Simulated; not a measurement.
# BaSnAg2S4, a composed functional: a self-consistent calculation at fixed positions

Program: an electronic-structure code (development build), plane waves with its own PAW datasets. The cell is strained, with displaced atoms. It was generated, and needn't be a real material.

## Input

Lengths are in Å, energies in eV and positions fractional. Keys for the starting density, mixing and convergence are left out.

```yaml
crystal:
  lattice:
    - [-3.731753, 4.212921, 3.613693]
    - [3.609083, -4.128677, 3.386369]
    - [3.710089, 4.109655, -3.513925]
  atoms:
    - { symbol: Ba, position: [0.005915, 0.986292, 0.046017] }
    - { symbol: Sn, position: [0.46132, 0.0065, 0.507018] }
    - { symbol: Ag, position: [0.205511, 0.503307, 0.703956] }
    - { symbol: Ag, position: [0.784857, 0.494117, 0.273293] }
    - { symbol: S, position: [0.562366, 0.428598, 0.569075] }
    - { symbol: S, position: [0.870121, 0.018959, 0.457638] }
    - { symbol: S, position: [0.472768, 0.048181, 0.866136] }
    - { symbol: S, position: [0.131095, 0.649584, 0.14184] }
kpoints:
  mp_grid: { grid: [4, 4, 4], shift: [0.0, 0.0, 0.5] }
magnetization:
  spin_polarized: false
scf:
  occupations: { method: fermi_dirac }
  lower_state_search: "off"
hamiltonian:
  pseudopotentials: { kind: paw }
  xc:
    exchange: { pbe: { weight: 1.0, kappa: 0.562, mu: 0.2175 } }
    correlation: pbe
basis:
  ecutwfc: 420
```

## Result

- Free energy: -30722.1031 eV per cell, -3840.2629 eV per atom (its zero depends on the PAW datasets)
- Energy extrapolated to zero smearing: -30722.1022 eV per cell
- Valence electrons: 86
- k-points at the start of the run: 32
- Spin: not polarised

Electrons near each atom are the smooth valence density's integral over a sphere (radii in Å: Ba 1.40, Sn 1.40, Ag 1.40, S 1.32). The spheres may overlap, only waves up to 11 Å⁻¹ are summed, and the values aren't ionic charges.

| Atom | Electrons |
|---|---|
| Ba 1 | 7.35 |
| Sn 2 | 12.50 |
| Ag 3 | 17.91 |
| Ag 4 | 17.94 |
| S 5 | 5.33 |
| S 6 | 5.23 |
| S 7 | 5.39 |
| S 8 | 5.42 |

Long-wave Fourier components of the smooth valence density, as the integral over the cell of the density times exp(-iG·r), in electrons:

| h k l | d, Å | Re | Im |
|---|---|---|---|
| 1 -1 0 | 5.507 | -16.2 | -6.68 |
| 0 0 1 | 5.482 | -14.8 | -1.36 |
| 1 0 0 | 5.419 | 1.35 | -1.72 |
| 0 1 -1 | 5.293 | -1.19 | 3.31 |
| 1 0 -1 | 5.146 | -14.0 | 7.07 |
| 0 1 0 | 4.970 | -12.9 | -0.36 |
| 1 -1 1 | 4.160 | -18.2 | -3.24 |
| 1 -1 -1 | 3.658 | 30.7 | -0.12 |
| 1 1 -1 | 3.498 | 30.8 | 5.08 |
| 2 -1 0 | 3.269 | 33.0 | 14.5 |
| 1 0 1 | 3.212 | 34.1 | -7.37 |
| 0 1 -2 | 3.203 | 33.2 | -9.94 |
| 1 -2 1 | 3.169 | 35.8 | -5.55 |
| 2 -1 -1 | 3.075 | 6.11 | -10.0 |

This state isn't known to be the ground state.
